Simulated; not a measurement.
# YN, r2SCAN: a self-consistent calculation at fixed positions

Program: an electronic-structure code (development build), plane waves with its own PAW datasets. The cell is a known structure type with other elements put in, at an estimated volume. It was generated, and needn't be a real material.

## Input

Lengths are in Å, energies in eV and positions fractional. Keys for the starting density, mixing and convergence are left out.

```yaml
crystal:
  lattice:
    - [0.0, 2.435455, 2.435455]
    - [2.435455, 0.0, 2.435455]
    - [2.435455, 2.435455, 0.0]
  atoms:
    - { symbol: "Y", position: [0.0, 0.0, 0.0] }
    - { symbol: "N", position: [0.5, 0.5, 0.5] }
kpoints:
  mp_grid: { grid: [6, 6, 6], shift: [0.0, 0.0, 0.0] }
magnetization:
  spin_polarized: false
scf:
  occupations: { method: gaussian, width: 0.1395 }
  lower_state_search: "off"
hamiltonian:
  pseudopotentials: { kind: paw }
  xc: r2scan
basis:
  ecutwfc: 500
```

## Result

- Free energy: -4248.4671 eV per cell, -2124.2335 eV per atom (its zero depends on the PAW datasets)
- Energy extrapolated to zero smearing: -4248.4671 eV per cell
- Valence electrons: 16
- k-points at the start of the run: 16
- Spin: not polarised

Electrons near each atom are the smooth valence density's integral over a sphere (radii in Å: Y 1.40, N 1.02). The spheres may overlap, only waves up to 11 Å⁻¹ are summed, and the values aren't ionic charges.

| Atom | Electrons |
|---|---|
| Y 1 | 9.03 |
| N 2 | 4.90 |

Long-wave Fourier components of the smooth valence density, as its integral over the cell times exp(-iG·r), in electrons:

| h k l | d, Å | Re | Im |
|---|---|---|---|
| 0 0 1 | 2.812 | 1.54 | 0.00 |
| 0 1 0 | 2.812 | 1.54 | 0.00 |
| 1 0 0 | 2.812 | 1.54 | 0.00 |
| 1 1 1 | 2.812 | 1.54 | 0.00 |
| 0 1 1 | 2.436 | 6.92 | 0.00 |
| 1 0 1 | 2.436 | 6.92 | 0.00 |
| 1 1 0 | 2.436 | 6.92 | 0.00 |
| 1 2 1 | 1.722 | 3.41 | 0.00 |
| 2 1 1 | 1.722 | 3.41 | 0.00 |
| 0 1 -1 | 1.722 | 3.41 | 0.00 |
| 1 0 -1 | 1.722 | 3.41 | 0.00 |
| 1 1 2 | 1.722 | 3.41 | 0.00 |
| 1 -1 0 | 1.722 | 3.41 | 0.00 |
| 1 1 -1 | 1.469 | 0.27 | 0.00 |

This state isn't known to be the ground state.
